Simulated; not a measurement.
# Sb2Cd2Br2S4, a composed functional: a self-consistent calculation at fixed positions

Program: an electronic-structure code (development build), plane waves with its own PAW datasets. The cell is strained, with displaced atoms. It was generated, and needn't be a real material.

## Input

Lengths are in Å, energies in eV and positions fractional. Keys for the starting density, mixing and convergence are left out.

```yaml
crystal:
  lattice:
    - [0.002266, 3.954767, 0.016412]
    - [6.493322, -1.973654, -0.012129]
    - [0.193743, -0.04022, -9.691032]
  atoms:
    - { symbol: Sb, position: [0.282302, 0.582964, 0.306226] }
    - { symbol: Sb, position: [0.69723, 0.426072, 0.68813] }
    - { symbol: Cd, position: [0.979789, 0.998674, 0.999634] }
    - { symbol: Cd, position: [0.010923, 0.000387, 0.501932] }
    - { symbol: Br, position: [0.368866, 0.725275, 0.922512] }
    - { symbol: Br, position: [0.619314, 0.274966, 0.072408] }
    - { symbol: S, position: [0.361939, 0.705369, 0.551619] }
    - { symbol: S, position: [0.657364, 0.293221, 0.446598] }
    - { symbol: S, position: [0.90724, 0.825165, 0.256615] }
    - { symbol: S, position: [0.080817, 0.178859, 0.738817] }
kpoints:
  mp_grid: { grid: [5, 3, 2], shift: [0.5, 0.0, 0.0] }
magnetization:
  spin_polarized: false
scf:
  occupations: { method: fermi_dirac }
  lower_state_search: "off"
hamiltonian:
  pseudopotentials: { kind: paw }
  xc: { exchange: { slater: 0.28, rpw86: 0.72 }, correlation: pbe }
basis:
  ecutwfc: 420
```

## Result

- Free energy: -38538.5932 eV per cell, -3853.8593 eV per atom (its zero depends on the PAW datasets)
- Energy extrapolated to zero smearing: -38538.5931 eV per cell
- Valence electrons: 108
- k-points at the start of the run: 16
- Spin: not polarised

Electrons near each atom are the smooth valence density's integral over a sphere (radii in Å: Sb 1.40, Cd 1.40, Br 1.40, S 1.32). The spheres may overlap, only waves up to 11 Å⁻¹ are summed, and the values aren't ionic charges.

| Atom | Electrons |
|---|---|
| Sb 1 | 12.93 |
| Sb 2 | 12.93 |
| Cd 3 | 18.61 |
| Cd 4 | 18.64 |
| Br 5 | 6.04 |
| Br 6 | 6.04 |
| S 7 | 5.27 |
| S 8 | 5.27 |
| S 9 | 5.33 |
| S 10 | 5.32 |

Long-wave Fourier components of the smooth valence density, as the integral over the cell of the density times exp(-iG·r), in electrons:

| h k l | d, Å | Re | Im |
|---|---|---|---|
| 0 0 1 | 9.691 | -9.76 | 0.21 |
| 0 1 0 | 6.493 | 13.2 | 0.66 |
| 0 1 1 | 5.446 | 19.8 | 0.16 |
| 0 1 -1 | 5.343 | -2.85 | 0.24 |
| 0 0 2 | 4.845 | 20.5 | -0.92 |
| 0 1 2 | 3.922 | 29.3 | -0.42 |
| 0 1 -2 | 3.845 | 48.3 | -0.94 |
| 1 0 0 | 3.784 | 21.1 | 0.81 |
| 1 -1 0 | 3.782 | 22.8 | 0.77 |
| 1 -1 -1 | 3.540 | -8.88 | 1.00 |
| 1 0 -1 | 3.528 | 10.8 | 3.20 |
| 1 0 1 | 3.523 | -9.64 | 1.54 |
| 1 -1 1 | 3.506 | 11.0 | 4.32 |
| 0 2 0 | 3.247 | 23.6 | -0.36 |

This state isn't known to be the ground state.
